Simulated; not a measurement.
# Zr2Se2Sb2, revPBE: a self-consistent calculation at fixed positions

Program: an electronic-structure code (development build), plane waves with its own PAW datasets. The cell is a known structure type with other elements put in, then strained and with its atoms displaced. It was generated, and needn't be a real material.

## Input

Lengths are in Å, energies in eV and positions fractional. Keys for the starting density, mixing and convergence are left out.

```yaml
crystal:
  lattice:
    - [3.856139, 0.004745, 0.09165]
    - [0.004745, 3.81202, -0.013947]
    - [0.204542, -0.031128, 8.7379]
  atoms:
    - { symbol: Zr, position: [0.046146, 0.389747, 0.282498] }
    - { symbol: Zr, position: [0.536427, 0.938755, 0.71201] }
    - { symbol: Se, position: [0.022258, 0.426262, 0.57045] }
    - { symbol: Se, position: [0.54378, 0.940887, 0.373349] }
    - { symbol: Sb, position: [0.960711, 0.024633, 0.004803] }
    - { symbol: Sb, position: [0.40422, 0.372464, 0.007517] }
kpoints:
  mp_grid: { grid: [5, 5, 2], shift: [0.0, 0.5, 0.5] }
magnetization:
  spin_polarized: false
scf:
  occupations: { method: cold, width: 0.0275 }
  lower_state_search: "off"
hamiltonian:
  pseudopotentials: { kind: paw }
  xc: revpbe
basis:
  ecutwfc: 420
```

## Result

- Free energy: -32304.0100 eV per cell, -5384.0017 eV per atom (its zero depends on the PAW datasets)
- Energy extrapolated to zero smearing: -32304.0098 eV per cell
- Valence electrons: 86
- k-points at the start of the run: 25
- Spin: not polarised

Electrons near each atom are the smooth valence density's integral over a sphere (radii in Å: Zr 1.40, Se 1.40, Sb 1.40). The spheres may overlap, only waves up to 11 Å⁻¹ are summed, and the values aren't ionic charges.

| Atom | Electrons |
|---|---|
| Zr 1 | 10.23 |
| Zr 2 | 9.84 |
| Se 3 | 15.17 |
| Se 4 | 15.18 |
| Sb 5 | 13.84 |
| Sb 6 | 13.87 |

Long-wave Fourier components of the smooth valence density, as its integral over the cell times exp(-iG·r), in electrons:

| h k l | d, Å | Re | Im |
|---|---|---|---|
| 0 0 1 | 8.730 | -1.33 | -5.53 |
| 0 0 2 | 4.365 | 15.8 | 0.70 |
| 1 0 0 | 3.853 | 1.85 | -2.23 |
| 0 1 0 | 3.812 | 4.66 | -12.3 |
| 1 0 1 | 3.588 | -1.66 | -3.83 |
| 0 1 -1 | 3.503 | 6.26 | -5.56 |
| 0 1 1 | 3.484 | 2.44 | -7.66 |
| 1 0 -1 | 3.465 | -0.27 | -4.32 |
| 1 0 2 | 2.959 | 4.94 | -17.2 |
| 0 0 3 | 2.910 | 29.3 | 1.46 |
| 0 1 -2 | 2.882 | 1.47 | -22.2 |
| 0 1 2 | 2.861 | -10.1 | 4.15 |
| 1 0 -2 | 2.823 | 11.0 | 10.1 |
| 1 1 0 | 2.713 | -20.2 | 1.75 |

This state isn't known to be the ground state.
